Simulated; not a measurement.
# Si2Bi4Se8Br2, PBE: a self-consistent calculation at fixed positions

Program: an electronic-structure code (development build), plane waves with its own PAW datasets. The cell is a known structure type with other elements put in, then strained and with its atoms displaced. It was generated, and needn't be a real material.

## Input

Lengths are in Å, energies in eV and positions fractional. Keys for the starting density, mixing and convergence are left out.

```yaml
crystal:
  lattice:
    - [0.019096, 4.148307, -0.051369]
    - [10.047031, -2.025806, -0.246404]
    - [-4.324722, 2.183643, -9.784655]
  atoms:
    - { symbol: Si, position: [0.86483, 0.114357, 0.432737] }
    - { symbol: Si, position: [0.130787, 0.89248, 0.56011] }
    - { symbol: Bi, position: [0.212663, 0.305251, 0.900651] }
    - { symbol: Bi, position: [0.805445, 0.692772, 0.084885] }
    - { symbol: Bi, position: [0.554371, 0.321492, 0.229273] }
    - { symbol: Bi, position: [0.407621, 0.669315, 0.771807] }
    - { symbol: Se, position: [0.279297, 0.921795, 0.344474] }
    - { symbol: Se, position: [0.738894, 0.08662, 0.654032] }
    - { symbol: Se, position: [0.594714, 0.164862, 0.973989] }
    - { symbol: Se, position: [0.437079, 0.844454, 0.0173] }
    - { symbol: Se, position: [0.183088, 0.49282, 0.151116] }
    - { symbol: Se, position: [0.77753, 0.494181, 0.867618] }
    - { symbol: Se, position: [0.937955, 0.156671, 0.232775] }
    - { symbol: Se, position: [0.042232, 0.860584, 0.780581] }
    - { symbol: Br, position: [0.394887, 0.32244, 0.537] }
    - { symbol: Br, position: [0.565331, 0.68212, 0.466062] }
kpoints:
  mp_grid: { grid: [5, 2, 2], shift: [0.5, 0.5, 0.5] }
magnetization:
  spin_polarized: false
scf:
  occupations: { method: fermi_dirac }
  lower_state_search: "off"
hamiltonian:
  pseudopotentials: { kind: paw }
  xc: pbe
basis:
  ecutwfc: 420
```

## Result

- Free energy: -100179.1089 eV per cell, -6261.1943 eV per atom (its zero depends on the PAW datasets)
- Energy extrapolated to zero smearing: -100179.0072 eV per cell
- Valence electrons: 210
- k-points at the start of the run: 10
- Spin: not polarised

Electrons near each atom are the smooth valence density's integral over a sphere (radii in Å: Si 1.40, Bi 1.40, Se 1.40, Br 1.40). The spheres may overlap, only waves up to 11 Å⁻¹ are summed, and the values aren't ionic charges.

| Atom | Electrons |
|---|---|
| Si 1 | 3.07 |
| Si 2 | 3.02 |
| Bi 3 | 12.78 |
| Bi 4 | 12.83 |
| Bi 5 | 12.85 |
| Bi 6 | 12.78 |
| Se 7 | 14.97 |
| Se 8 | 14.97 |
| Se 9 | 15.07 |
| Se 10 | 15.04 |
| Se 11 | 15.05 |
| Se 12 | 15.19 |
| Se 13 | 15.18 |
| Se 14 | 14.99 |
| Br 15 | 6.03 |
| Br 16 | 6.03 |

Long-wave Fourier components of the smooth valence density, as its integral over the cell times exp(-iG·r), in electrons:

| h k l | d, Å | Re | Im |
|---|---|---|---|
| 0 0 1 | 9.870 | 44.9 | 0.42 |
| 0 1 0 | 9.300 | 8.17 | -3.86 |
| 0 1 -1 | 8.600 | -6.71 | -0.43 |
| 0 1 1 | 5.761 | -37.6 | 1.83 |
| 0 1 -2 | 5.270 | 1.58 | 2.32 |
| 0 2 -1 | 5.006 | -18.1 | 2.39 |
| 0 0 2 | 4.935 | -15.7 | 5.10 |
| 0 2 0 | 4.650 | -13.5 | 2.18 |
| 0 2 -2 | 4.300 | 10.6 | -0.28 |
| 1 -1 1 | 4.036 | -6.71 | 0.72 |
| 1 0 0 | 4.027 | -11.1 | 1.47 |
| 1 0 1 | 3.935 | -16.5 | 3.44 |
| 1 -1 0 | 3.870 | -13.3 | 2.30 |
| 0 1 2 | 3.800 | -0.67 | 4.87 |

This state isn't known to be the ground state.
